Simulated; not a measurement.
# BaEr2NiO5, PBE: a self-consistent calculation at fixed positions

Program: an electronic-structure code (development build), plane waves with its own PAW datasets. The cell is strained, with displaced atoms. It was generated, and needn't be a real material.

## Input

Lengths are in Å, energies in eV and positions fractional. Keys for the starting density, mixing and convergence are left out.

```yaml
crystal:
  lattice:
    - [0.038746, 5.580577, -0.065643]
    - [3.743914, 0.025369, 0.001865]
    - [1.888525, 2.867628, -5.548883]
  atoms:
    - { symbol: Ba, position: [0.002242, 0.003891, 0.999753] }
    - { symbol: Er, position: [0.701278, 0.201944, 0.594709] }
    - { symbol: Er, position: [0.301826, 0.788846, 0.4036] }
    - { symbol: Ni, position: [0.482955, 0.478023, 0.014272] }
    - { symbol: O, position: [0.102436, 0.355768, 0.299285] }
    - { symbol: O, position: [0.59857, 0.338951, 0.295901] }
    - { symbol: O, position: [0.887335, 0.657268, 0.699437] }
    - { symbol: O, position: [0.412176, 0.651756, 0.690395] }
    - { symbol: O, position: [0.497664, 0.997441, 0.002475] }
kpoints:
  mp_grid: { grid: [4, 5, 3], shift: [0.0, 0.0, 0.0] }
magnetization:
  spin_polarized: false
scf:
  occupations: { method: fermi_dirac }
  lower_state_search: "off"
hamiltonian:
  pseudopotentials: { kind: paw }
  xc: pbe
basis:
  ecutwfc: 420
```

## Result

- Free energy: -38807.5375 eV per cell, -4311.9486 eV per atom (its zero depends on the PAW datasets)
- Energy extrapolated to zero smearing: -38806.9626 eV per cell
- Valence electrons: 102
- k-points at the start of the run: 31
- Spin: not polarised

Electrons near each atom are the smooth valence density's integral over a sphere (radii in Å: Ba 1.40, Er 1.40, Ni 1.38, O 0.95). The spheres may overlap, only waves up to 11 Å⁻¹ are summed, and the values aren't ionic charges.

| Atom | Electrons |
|---|---|
| Ba 1 | 7.41 |
| Er 2 | 20.30 |
| Er 3 | 20.30 |
| Ni 4 | 18.23 |
| O 5 | 5.69 |
| O 6 | 5.67 |
| O 7 | 5.66 |
| O 8 | 5.68 |
| O 9 | 5.80 |

Long-wave Fourier components of the smooth valence density, as its integral over the cell times exp(-iG·r), in electrons:

| h k l | d, Å | Re | Im |
|---|---|---|---|
| 0 0 1 | 5.516 | -9.58 | -1.86 |
| 1 0 1 | 5.026 | -25.8 | -0.55 |
| 1 0 0 | 4.932 | -26.9 | -1.17 |
| 0 1 0 | 3.546 | -7.59 | -1.68 |
| 0 1 1 | 3.544 | -6.63 | -0.69 |
| 1 1 1 | 3.129 | -16.3 | 1.21 |
| 1 0 2 | 3.104 | 8.90 | 1.11 |
| 1 -1 0 | 3.089 | -16.5 | 0.79 |
| 1 0 -1 | 3.038 | 9.89 | -2.95 |
| 2 0 1 | 2.789 | 30.6 | 0.83 |
| 0 0 2 | 2.758 | 16.2 | -2.98 |
| 1 1 2 | 2.736 | 33.6 | 0.74 |
| 1 -1 1 | 2.712 | 34.2 | -1.44 |
| 1 1 0 | 2.707 | 33.3 | 3.36 |

This state isn't known to be the ground state.
